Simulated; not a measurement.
# Ni5Zr, PBE: a self-consistent calculation at fixed positions

Program: an electronic-structure code (development build), plane waves with its own PAW datasets. The cell is a crystal's, with a point defect. It was generated, and needn't be a real material.

## Input

Lengths are in Å, energies in eV and positions fractional. Keys for the starting density, mixing and convergence are left out.

```yaml
crystal:
  lattice:
    - [2.455359, 4.121613, -0.023619]
    - [-2.407761, 4.094132, -0.020622]
    - [-0.002441, -0.020801, 3.943712]
  atoms:
    - { symbol: Ni, position: [0.519194, 0.486505, 0.518831] }
    - { symbol: Ni, position: [0.525486, 0.024076, 0.498799] }
    - { symbol: Ni, position: [0.001546, 0.51185, 0.499398] }
    - { symbol: Zr, position: [0.974651, 0.027846, 0.983394] }
    - { symbol: Ni, position: [0.319784, 0.350965, 0.008862] }
    - { symbol: Ni, position: [0.681179, 0.646762, 0.996284] }
kpoints:
  mp_grid: { grid: [4, 4, 5], shift: [0.5, 0.0, 0.5] }
magnetization:
  spin_polarized: false
scf:
  occupations: { method: cold, width: 0.0412 }
  lower_state_search: "off"
hamiltonian:
  pseudopotentials: { kind: paw }
  xc: pbe
basis:
  ecutwfc: 420
```

## Result

- Free energy: -33383.8079 eV per cell, -5563.9680 eV per atom (its zero depends on the PAW datasets)
- Energy extrapolated to zero smearing: -33383.8075 eV per cell
- Valence electrons: 102
- k-points at the start of the run: 40
- Spin: not polarised

Electrons near each atom are the smooth valence density's integral over a sphere (radii in Å: Ni 1.38, Zr 1.40). The spheres may overlap, only waves up to 11 Å⁻¹ are summed, and the values aren't ionic charges.

| Atom | Electrons |
|---|---|
| Ni 1 | 18.08 |
| Ni 2 | 18.01 |
| Ni 3 | 17.97 |
| Zr 4 | 9.92 |
| Ni 5 | 17.99 |
| Ni 6 | 18.01 |

Long-wave Fourier components of the smooth valence density, as its integral over the cell times exp(-iG·r), in electrons:

| h k l | d, Å | Re | Im |
|---|---|---|---|
| 1 0 0 | 4.206 | -20.3 | 5.53 |
| 0 1 0 | 4.164 | -26.1 | -4.03 |
| 1 1 0 | 4.107 | -21.3 | 5.28 |
| 0 0 1 | 3.943 | -7.42 | 1.94 |
| 1 0 -1 | 2.886 | 8.47 | -1.89 |
| 0 1 -1 | 2.870 | 3.40 | 1.86 |
| 1 0 1 | 2.868 | 5.96 | -3.40 |
| 1 1 -1 | 2.860 | 4.59 | -7.38 |
| 0 1 1 | 2.857 | 2.14 | 0.27 |
| 1 1 1 | 2.830 | 6.55 | -2.36 |
| 1 -1 0 | 2.431 | 15.4 | -1.96 |
| 2 1 0 | 2.398 | 15.0 | -1.81 |
| 1 2 0 | 2.374 | 16.8 | 2.34 |
| 2 0 0 | 2.103 | 20.9 | -5.06 |

This state isn't known to be the ground state.
